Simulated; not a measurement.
# Al2Rb2O4, r2SCAN: a self-consistent calculation at fixed positions

Program: an electronic-structure code (development build), plane waves with its own PAW datasets. The cell is a known structure type with other elements put in, at an estimated volume, with no exact symmetry. It was generated, and needn't be a real material.

## Input

Lengths are in Å, energies in eV and positions fractional. Keys for the starting density, mixing and convergence are left out.

```yaml
crystal:
  lattice:
    - [0.03782702, 4.09081776, 4.0979471]
    - [4.23795089, -0.00608739, 4.14186151]
    - [4.25251192, 4.14929319, -0.02064841]
  atoms:
    - { symbol: Al, position: [0.125892, 0.125878, 0.118644] }
    - { symbol: Al, position: [0.866387, 0.88348, 0.865671] }
    - { symbol: Rb, position: [0.376656, 0.378475, 0.359584] }
    - { symbol: Rb, position: [0.626083, 0.607538, 0.636178] }
    - { symbol: O, position: [0.001216, 0.992678, 0.014135] }
    - { symbol: O, position: [0.503289, 0.996566, 0.013195] }
    - { symbol: O, position: [0.01137, 0.991586, 0.484429] }
    - { symbol: O, position: [0.00433, 0.507496, 0.981421] }
kpoints:
  mp_grid: { grid: [4, 4, 4], shift: [0.5, 0.0, 0.0] }
magnetization:
  spin_polarized: false
scf:
  occupations: { method: fermi_dirac }
  lower_state_search: "off"
hamiltonian:
  pseudopotentials: { kind: paw }
  xc: r2scan
basis:
  ecutwfc: 500
```

## Result

- Free energy: -9922.1692 eV per cell, -1240.2711 eV per atom (its zero depends on the PAW datasets)
- Energy extrapolated to zero smearing: -9922.1692 eV per cell
- Valence electrons: 48
- k-points at the start of the run: 32
- Spin: not polarised

Electrons near each atom are the smooth valence density's integral over a sphere (radii in Å: Al 1.40, Rb 1.40, O 0.95). The spheres may overlap, only waves up to 11 Å⁻¹ are summed, and the values aren't ionic charges.

| Atom | Electrons |
|---|---|
| Al 1 | 4.10 |
| Al 2 | 3.76 |
| Rb 3 | 7.45 |
| Rb 4 | 7.45 |
| O 5 | 5.78 |
| O 6 | 5.82 |
| O 7 | 5.78 |
| O 8 | 5.77 |

Long-wave Fourier components of the smooth valence density, as the integral over the cell of the density times exp(-iG·r), in electrons:

| h k l | d, Å | Re | Im |
|---|---|---|---|
| 0 0 1 | 4.839 | 5.01 | -0.90 |
| 0 1 0 | 4.817 | 3.76 | 0.47 |
| 1 1 1 | 4.806 | -4.14 | -0.16 |
| 1 0 0 | 4.748 | 4.22 | -0.37 |
| 0 1 1 | 4.226 | -0.11 | -1.80 |
| 1 1 0 | 4.130 | 0.77 | 0.53 |
| 1 0 1 | 4.122 | -1.01 | 0.37 |
| 1 1 2 | 2.970 | -8.82 | -0.39 |
| 1 2 1 | 2.962 | -8.76 | -1.15 |
| 1 0 -1 | 2.945 | 8.71 | 0.03 |
| 0 1 -1 | 2.941 | 8.66 | 2.24 |
| 1 -1 0 | 2.933 | 8.62 | -1.08 |
| 2 1 1 | 2.895 | -8.53 | -1.23 |
| 1 2 2 | 2.546 | 12.3 | 1.99 |

This state isn't known to be the ground state.
